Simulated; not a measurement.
# Zn2Te2, a composed functional: a self-consistent calculation at fixed positions

Program: an electronic-structure code (development build), plane waves with its own PAW datasets. The cell is strained, with displaced atoms. It was generated, and needn't be a real material.

## Input

Lengths are in Å, energies in eV and positions fractional. Keys for the starting density, mixing and convergence are left out.

```yaml
crystal:
  lattice:
    - [-3.044556, 0.008883, 3.059036]
    - [3.01505, -0.02537, 3.02953]
    - [-0.034253, 6.093214, -0.016488]
  atoms:
    - { symbol: Zn, position: [0.940001, 0.992593, 0.985403] }
    - { symbol: Zn, position: [0.495552, 0.524074, 0.52389] }
    - { symbol: Te, position: [0.00709, 0.53044, 0.265065] }
    - { symbol: Te, position: [0.483439, 0.026368, 0.752868] }
kpoints:
  mp_grid: { grid: [3, 3, 2], shift: [0, 0, 0] }
magnetization:
  spin_polarized: false
scf:
  occupations: { method: fermi_dirac, width: 0.0216 }
hamiltonian:
  pseudopotentials: { kind: paw }
  xc:
    exchange: hjs_pbesol
    correlation: pbesol
    exx: { coeff: 0.276, omega: 0.233 }
basis:
  ecutwfc: 420
```

## Result

The hybrid ran on the mesh above. Its free energy and density were then corrected to a 4×4×3 mesh, by adding the change that a PBEsol run showed between the two meshes.

- Free energy: -20447.1332 eV per cell, -5111.7833 eV per atom (its zero depends on the PAW datasets)
- Valence electrons: 56
- k-points at the start of the run: 10
- Spin: not polarised

Electrons near each atom are the smooth valence density's integral over a sphere (radii in Å: Zn 1.40, Te 1.40). The spheres may overlap, only waves up to 11 Å⁻¹ are summed, and the values aren't ionic charges.

| Atom | Electrons |
|---|---|
| Zn 1 | 11.24 |
| Zn 2 | 11.30 |
| Te 3 | 14.21 |
| Te 4 | 14.32 |

Long-wave Fourier components of the smooth valence density, as the integral over the cell of the density times exp(-iG·r), in electrons:

| h k l | d, Å | Re | Im |
|---|---|---|---|
| 0 0 1 | 6.093 | -0.99 | 2.59 |
| 1 0 0 | 4.316 | -0.63 | 1.56 |
| 0 1 0 | 4.274 | 0.15 | 2.24 |
| 1 0 1 | 3.529 | 16.6 | -18.3 |
| 0 1 -1 | 3.519 | 15.6 | -21.6 |
| 1 0 -1 | 3.515 | 15.9 | 25.4 |
| 0 1 1 | 3.480 | 22.5 | 19.1 |
| 0 0 2 | 3.046 | -2.42 | 1.17 |
| 1 1 0 | 3.044 | -2.60 | 5.26 |
| 1 -1 0 | 3.030 | -2.18 | 0.36 |
| 1 1 -1 | 2.729 | -1.27 | 2.48 |
| 1 -1 1 | 2.725 | 0.96 | 3.28 |
| 1 1 1 | 2.717 | 1.33 | 5.64 |
| 1 -1 -1 | 2.701 | -0.16 | -0.78 |

This state isn't known to be the ground state.
